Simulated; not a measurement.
# Au2I6Cs2, PBE: a self-consistent calculation at fixed positions

Program: an electronic-structure code (development build), plane waves with its own PAW datasets. The cell is strained, with displaced atoms. It was generated, and needn't be a real material.

## Input

Lengths are in Å, energies in eV and positions fractional. Keys for the starting density, mixing and convergence are left out.

```yaml
crystal:
  lattice:
    - [0.190434, 8.511736, 0.036816]
    - [8.168743, 0.190434, 0.238985]
    - [4.005168, 4.324215, -5.680627]
  atoms:
    - { symbol: Au, position: [0.007229, 0.994964, 0.004572] }
    - { symbol: Au, position: [0.503674, 0.497431, 0.999818] }
    - { symbol: I, position: [0.237878, 0.231882, 0.992771] }
    - { symbol: I, position: [0.219241, 0.766659, 0.005648] }
    - { symbol: I, position: [0.780438, 0.772427, 0.001521] }
    - { symbol: I, position: [0.785722, 0.236129, 0.984424] }
    - { symbol: I, position: [0.713461, 0.707113, 0.58484] }
    - { symbol: I, position: [0.29332, 0.294406, 0.409169] }
    - { symbol: Cs, position: [0.743934, 0.248355, 0.512161] }
    - { symbol: Cs, position: [0.24216, 0.743715, 0.496072] }
kpoints:
  mp_grid: { grid: [3, 3, 3], shift: [0.5, 0.5, 0.0] }
magnetization:
  spin_polarized: false
scf:
  occupations: { method: gaussian, width: 0.0445 }
  lower_state_search: "off"
hamiltonian:
  pseudopotentials: { kind: paw }
  xc: pbe
basis:
  ecutwfc: 420
```

## Result

- Free energy: -82724.0229 eV per cell, -8272.4023 eV per atom (its zero depends on the PAW datasets)
- Energy extrapolated to zero smearing: -82724.0229 eV per cell
- Valence electrons: 158
- k-points at the start of the run: 14
- Spin: not polarised

Electrons near each atom are the smooth valence density's integral over a sphere (radii in Å: Au 1.40, I 1.40, Cs 1.40). The spheres may overlap, only waves up to 11 Å⁻¹ are summed, and the values aren't ionic charges.

| Atom | Electrons |
|---|---|
| Au 1 | 17.88 |
| Au 2 | 18.09 |
| I 3 | 15.07 |
| I 4 | 15.15 |
| I 5 | 15.07 |
| I 6 | 15.10 |
| I 7 | 15.24 |
| I 8 | 15.26 |
| Cs 9 | 6.68 |
| Cs 10 | 6.68 |

Long-wave Fourier components of the smooth valence density, as the integral over the cell of the density times exp(-iG·r), in electrons:

| h k l | d, Å | Re | Im |
|---|---|---|---|
| 1 0 0 | 6.886 | 2.84 | -0.55 |
| 0 1 0 | 6.867 | -1.72 | 0.21 |
| 1 0 1 | 6.841 | -0.69 | -0.99 |
| 0 1 1 | 6.496 | 2.11 | -0.23 |
| 1 1 1 | 6.023 | 50.8 | 0.12 |
| 0 0 1 | 5.811 | 53.4 | 0.84 |
| 1 -1 0 | 5.756 | 50.3 | -3.71 |
| 1 1 0 | 4.287 | 17.8 | 2.11 |
| 2 0 1 | 4.252 | 16.1 | -0.02 |
| 1 -1 1 | 4.167 | 17.9 | -3.47 |
| 1 1 2 | 4.084 | 18.2 | 0.61 |
| 0 2 1 | 4.076 | 14.8 | 1.32 |
| 1 -1 -1 | 4.016 | 17.8 | -0.74 |
| 2 1 1 | 3.686 | -9.71 | 0.32 |

This state isn't known to be the ground state.
